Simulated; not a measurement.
# Re2F4, PBE: a self-consistent calculation at fixed positions

Program: an electronic-structure code (development build), plane waves with its own PAW datasets. The cell is a known structure type with other elements put in, at an estimated volume. It was generated, and needn't be a real material.

## Input

Lengths are in Å, energies in eV and positions fractional. Keys for the starting density, mixing and convergence are left out.

```yaml
crystal:
  lattice:
    - [4.683397, 0.0, 0.0]
    - [0.0, 4.683397, 0.0]
    - [0.0, 0.0, 3.120008]
  atoms:
    - { symbol: Re, position: [0.0, 0.0, 0.0], spin: 2, spin_axis: [1.0, 0.0, 0.0] }
    - { symbol: Re, position: [0.5, 0.5, 0.5], spin: 2, spin_axis: [-0.5, 0.86602, 0.0] }
    - { symbol: F, position: [0.3035, 0.3035, 0.0] }
    - { symbol: F, position: [0.1965, 0.8035, 0.5] }
    - { symbol: F, position: [0.6965, 0.6965, 0.0] }
    - { symbol: F, position: [0.8035, 0.1965, 0.5] }
kpoints:
  mp_grid: { grid: [4, 4, 6], shift: [0.0, 0.0, 0.0] }
magnetization:
  noncollinear: true
  spin_orbit: false
scf:
  occupations: { method: methfessel_paxton, width: 0.0137 }
hamiltonian:
  pseudopotentials: { kind: paw }
  xc: pbe
basis:
  ecutwfc: 420
```

## Result

- Free energy: -24958.6961 eV per cell, -4159.7827 eV per atom (its zero depends on the PAW datasets)
- Energy extrapolated to zero smearing: -24958.6961 eV per cell
- Valence electrons: 58
- k-points at the start of the run: 24
- Spin: spinor wavefunctions
- Total spin moment of the cell: about (0.9, 1.6, 0.0) μB

Electrons near each atom are the smooth valence density's integral over a sphere (radii in Å: Re 1.40, F 0.96). The spheres may overlap, only waves up to 11 Å⁻¹ are summed, and the values aren't ionic charges. The spin moments are the program's own, under a smooth weight round each atom that overlaps its neighbours', so an atom can show some of a neighbour's spin and they needn't add up to the total.

| Atom | Electrons | Spin moment (x, y, z), μB |
|---|---|---|
| Re 1 | 14.17 | 0.30, 0.54, 0.00 |
| Re 2 | 14.17 | 0.32, 0.53, 0.00 |
| F 3 | 6.85 | 0.09, 0.15, 0.00 |
| F 4 | 6.85 | 0.09, 0.15, 0.00 |
| F 5 | 6.85 | 0.09, 0.15, 0.00 |
| F 6 | 6.85 | 0.09, 0.15, 0.00 |

Long-wave Fourier components of the smooth valence density, as its integral over the cell times exp(-iG·r), in electrons:

| h k l | d, Å | Re | Im |
|---|---|---|---|
| 1 1 0 | 3.312 | 20.6 | 0.00 |
| 1 -1 0 | 3.312 | 20.6 | 0.00 |
| 0 1 1 | 2.597 | 7.61 | 0.00 |
| 0 1 -1 | 2.597 | 7.61 | 0.00 |
| 1 0 1 | 2.597 | 7.61 | 0.00 |
| 1 0 -1 | 2.597 | 7.61 | 0.00 |
| 0 2 0 | 2.342 | -2.11 | 0.00 |
| 2 0 0 | 2.342 | -2.11 | 0.00 |
| 1 1 1 | 2.271 | -15.8 | 0.00 |
| 1 1 -1 | 2.271 | -15.8 | 0.00 |
| 1 -1 1 | 2.271 | 15.8 | 0.00 |
| 1 -1 -1 | 2.271 | 15.8 | 0.00 |
| 1 2 0 | 2.095 | 9.71 | 0.00 |
| 1 -2 0 | 2.095 | -9.71 | 0.00 |

This state isn't known to be the ground state.
